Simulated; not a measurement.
# CrCsP2S7, PBE: a self-consistent calculation at fixed positions

Program: an electronic-structure code (development build), plane waves with its own PAW datasets. The cell is a known structure type with other elements put in, then strained and with its atoms displaced. It was generated, and needn't be a real material.

## Input

Lengths are in Å, energies in eV and positions fractional. Keys for the starting density, mixing and convergence are left out.

```yaml
crystal:
  lattice:
    - [4.280515, 4.78508, 0.190918]
    - [4.408198, -4.898506, -0.128705]
    - [0.847718, -0.219884, -6.18877]
  atoms:
    - { symbol: Cr, position: [0.490223, 0.494231, 0.012682] }
    - { symbol: Cs, position: [0.096533, 0.869901, 0.533354] }
    - { symbol: P, position: [0.059636, 0.383042, 0.901213] }
    - { symbol: P, position: [0.668953, 0.962375, 0.084486] }
    - { symbol: S, position: [0.805923, 0.474415, 0.782656] }
    - { symbol: S, position: [0.560639, 0.194455, 0.242628] }
    - { symbol: S, position: [0.499249, 0.871561, 0.835311] }
    - { symbol: S, position: [0.150481, 0.498201, 0.180997] }
    - { symbol: S, position: [0.311379, 0.418105, 0.731494] }
    - { symbol: S, position: [0.646654, 0.670497, 0.29562] }
    - { symbol: S, position: [0.983885, 0.03252, 0.002747] }
kpoints:
  mp_grid: { grid: [3, 3, 3], shift: [0.0, 0.0, 0.5] }
magnetization:
  spin_polarized: false
scf:
  occupations: { method: fermi_dirac, width: 0.0491 }
  lower_state_search: "off"
hamiltonian:
  pseudopotentials: { kind: paw }
  xc: pbe
basis:
  ecutwfc: 420
```

## Result

- Free energy: -16878.1000 eV per cell, -1534.3727 eV per atom (its zero depends on the PAW datasets)
- Energy extrapolated to zero smearing: -16878.0553 eV per cell
- Valence electrons: 75
- k-points at the start of the run: 14
- Spin: not polarised

Electrons near each atom are the smooth valence density's integral over a sphere (radii in Å: Cr 1.40, Cs 1.40, P 1.39, S 1.32). The spheres may overlap, only waves up to 11 Å⁻¹ are summed, and the values aren't ionic charges.

| Atom | Electrons |
|---|---|
| Cr 1 | 13.52 |
| Cs 2 | 6.71 |
| P 3 | 5.81 |
| P 4 | 5.35 |
| S 5 | 5.58 |
| S 6 | 5.39 |
| S 7 | 5.41 |
| S 8 | 5.40 |
| S 9 | 5.73 |
| S 10 | 5.31 |
| S 11 | 5.48 |

Long-wave Fourier components of the smooth valence density, as its integral over the cell times exp(-iG·r), in electrons:

| h k l | d, Å | Re | Im |
|---|---|---|---|
| 0 1 0 | 6.487 | -13.7 | 1.86 |
| 1 0 0 | 6.377 | -10.2 | -0.33 |
| 0 0 1 | 6.184 | 21.1 | 0.38 |
| 1 -1 0 | 4.832 | 11.4 | 4.95 |
| 0 1 1 | 4.829 | -10.2 | -8.13 |
| 1 0 1 | 4.556 | -6.44 | 7.43 |
| 1 0 -1 | 4.332 | -14.4 | -1.56 |
| 1 1 0 | 4.308 | 7.36 | 3.52 |
| 0 1 -1 | 4.191 | -10.3 | -3.38 |
| 1 -1 -1 | 3.938 | 8.08 | 12.6 |
| 1 1 1 | 3.767 | 11.2 | -0.07 |
| 1 -1 1 | 3.690 | 7.95 | 9.05 |
| 1 1 -1 | 3.341 | -0.16 | 1.10 |
| 0 2 0 | 3.244 | 17.4 | 7.88 |

This state isn't known to be the ground state.
